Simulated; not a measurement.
# CoO, PBE: a self-consistent calculation at fixed positions

Program: an electronic-structure code (development build), plane waves with its own PAW datasets. The cell is a known structure type with other elements put in, then strained and with its atoms displaced. It was generated, and needn't be a real material.

## Input

Lengths are in Å, energies in eV and positions fractional. Keys for the starting density, mixing and convergence are left out.

```yaml
crystal:
  lattice:
    - [-0.041146, 2.043467, 2.032883]
    - [2.052097, -0.058581, 2.050317]
    - [2.076027, 2.084832, -0.082511]
  atoms:
    - { symbol: Co, position: [0.976484, 0.000186, 0.962195] }
    - { symbol: O, position: [0.543017, 0.510545, 0.492389] }
kpoints:
  mp_grid: { grid: [7, 7, 7], shift: [0.5, 0.5, 0.0] }
magnetization:
  spin_polarized: false
scf:
  occupations: { method: fermi_dirac, width: 0.0556 }
  lower_state_search: "off"
hamiltonian:
  pseudopotentials: { kind: paw }
  xc: pbe
basis:
  ecutwfc: 420
```

## Result

- Free energy: -5691.6723 eV per cell, -2845.8361 eV per atom (its zero depends on the PAW datasets)
- Energy extrapolated to zero smearing: -5691.6576 eV per cell
- Valence electrons: 23
- k-points at the start of the run: 172
- Spin: not polarised

Electrons near each atom are the smooth valence density's integral over a sphere (radii in Å: Co 1.39, O 0.95). The spheres may overlap, only waves up to 11 Å⁻¹ are summed, and the values aren't ionic charges.

| Atom | Electrons |
|---|---|
| Co 1 | 16.98 |
| O 2 | 5.67 |

Long-wave Fourier components of the smooth valence density, as its integral over the cell times exp(-iG·r), in electrons:

| h k l | d, Å | Re | Im |
|---|---|---|---|
| 0 0 1 | 2.466 | 7.17 | 2.49 |
| 0 1 0 | 2.429 | 7.44 | 0.24 |
| 1 0 0 | 2.402 | 7.38 | 2.65 |
| 1 1 1 | 2.339 | 6.58 | 5.13 |
| 1 0 1 | 2.092 | 12.3 | 3.08 |
| 0 1 1 | 2.084 | 12.8 | 2.28 |
| 1 1 0 | 2.080 | 12.8 | 0.43 |
| 0 1 -1 | 1.512 | 8.87 | -1.93 |
| 1 0 -1 | 1.496 | 8.80 | -1.19 |
| 1 -1 0 | 1.483 | 8.70 | 0.70 |
| 1 1 2 | 1.469 | 7.29 | 3.65 |
| 1 2 1 | 1.450 | 7.87 | 1.98 |
| 2 1 1 | 1.441 | 7.19 | 2.58 |
| 1 1 -1 | 1.282 | 4.57 | -0.12 |

This state isn't known to be the ground state.
